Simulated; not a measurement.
# La4Si4Li2K2Se2, PBE: a self-consistent calculation at fixed positions

Program: an electronic-structure code (development build), plane waves with its own PAW datasets. The cell is a stack of two films. It was generated, and needn't be a real material.

## Input

Lengths are in Å, energies in eV and positions fractional. Keys for the starting density, mixing and convergence are left out.

```yaml
crystal:
  lattice:
    - [7.809881, 0.018439, -0.022456]
    - [0.010041, 4.305337, 0.008807]
    - [-0.032438, 0.023359, 11.441009]
  atoms:
    - { symbol: La, position: [0.269432, 0.029322, 0.45584] }
    - { symbol: La, position: [0.392321, 0.474921, 0.201964] }
    - { symbol: La, position: [0.737341, 0.03444, 0.090206] }
    - { symbol: La, position: [0.894042, 0.470553, 0.352136] }
    - { symbol: Si, position: [0.082262, 0.038992, 0.199214] }
    - { symbol: Si, position: [0.529577, 0.488281, 0.458863] }
    - { symbol: Si, position: [0.610209, 0.981503, 0.346823] }
    - { symbol: Si, position: [0.01612, 0.52578, 0.065999] }
    - { symbol: Li, position: [0.964009, 0.949817, 0.676906] }
    - { symbol: Li, position: [0.956229, 0.455865, 0.878959] }
    - { symbol: K, position: [0.605393, 0.435597, 0.668097] }
    - { symbol: K, position: [0.335606, 0.960275, 0.870452] }
    - { symbol: Se, position: [0.16496, 0.441282, 0.69431] }
    - { symbol: Se, position: [0.75779, 0.949533, 0.875978] }
kpoints:
  mp_grid: { grid: [3, 4, 2], shift: [0.0, 0.5, 0.5] }
magnetization:
  spin_polarized: false
scf:
  occupations: { method: fermi_dirac }
  lower_state_search: "off"
hamiltonian:
  pseudopotentials: { kind: paw }
  xc: pbe
basis:
  ecutwfc: 420
```

## Result

- Free energy: -41973.2188 eV per cell, -2998.0871 eV per atom (its zero depends on the PAW datasets)
- Energy extrapolated to zero smearing: -41973.0643 eV per cell
- Valence electrons: 116
- k-points at the start of the run: 12
- Spin: not polarised

Electrons near each atom are the smooth valence density's integral over a sphere (radii in Å: La 1.40, Si 1.40, Li 1.40, K 1.40, Se 1.40). The spheres may overlap, only waves up to 11 Å⁻¹ are summed, and the values aren't ionic charges.

| Atom | Electrons |
|---|---|
| La 1 | 8.28 |
| La 2 | 8.25 |
| La 3 | 8.44 |
| La 4 | 8.25 |
| Si 5 | 3.23 |
| Si 6 | 3.43 |
| Si 7 | 3.31 |
| Si 8 | 3.18 |
| Li 9 | 2.55 |
| Li 10 | 2.93 |
| K 11 | 7.97 |
| K 12 | 7.85 |
| Se 13 | 15.00 |
| Se 14 | 15.23 |

Long-wave Fourier components of the smooth valence density, as its integral over the cell times exp(-iG·r), in electrons:

| h k l | d, Å | Re | Im |
|---|---|---|---|
| 0 0 1 | 11.441 | 2.80 | 8.55 |
| 1 0 0 | 7.810 | 1.81 | 2.21 |
| 1 0 -1 | 6.468 | -1.31 | 12.4 |
| 1 0 1 | 6.433 | 4.38 | 20.3 |
| 0 0 2 | 5.720 | -14.0 | 7.21 |
| 1 0 -2 | 4.628 | 7.99 | 7.07 |
| 1 0 2 | 4.602 | -14.3 | 7.19 |
| 0 1 0 | 4.305 | 0.32 | -6.44 |
| 0 1 1 | 4.035 | 17.5 | 6.87 |
| 0 1 -1 | 4.024 | 18.7 | 6.17 |
| 2 0 0 | 3.905 | -20.4 | -1.29 |
| 0 0 3 | 3.814 | 0.18 | -2.91 |
| 1 1 0 | 3.778 | -9.99 | 12.7 |
| 1 -1 0 | 3.763 | 0.17 | 14.6 |

This state isn't known to be the ground state.
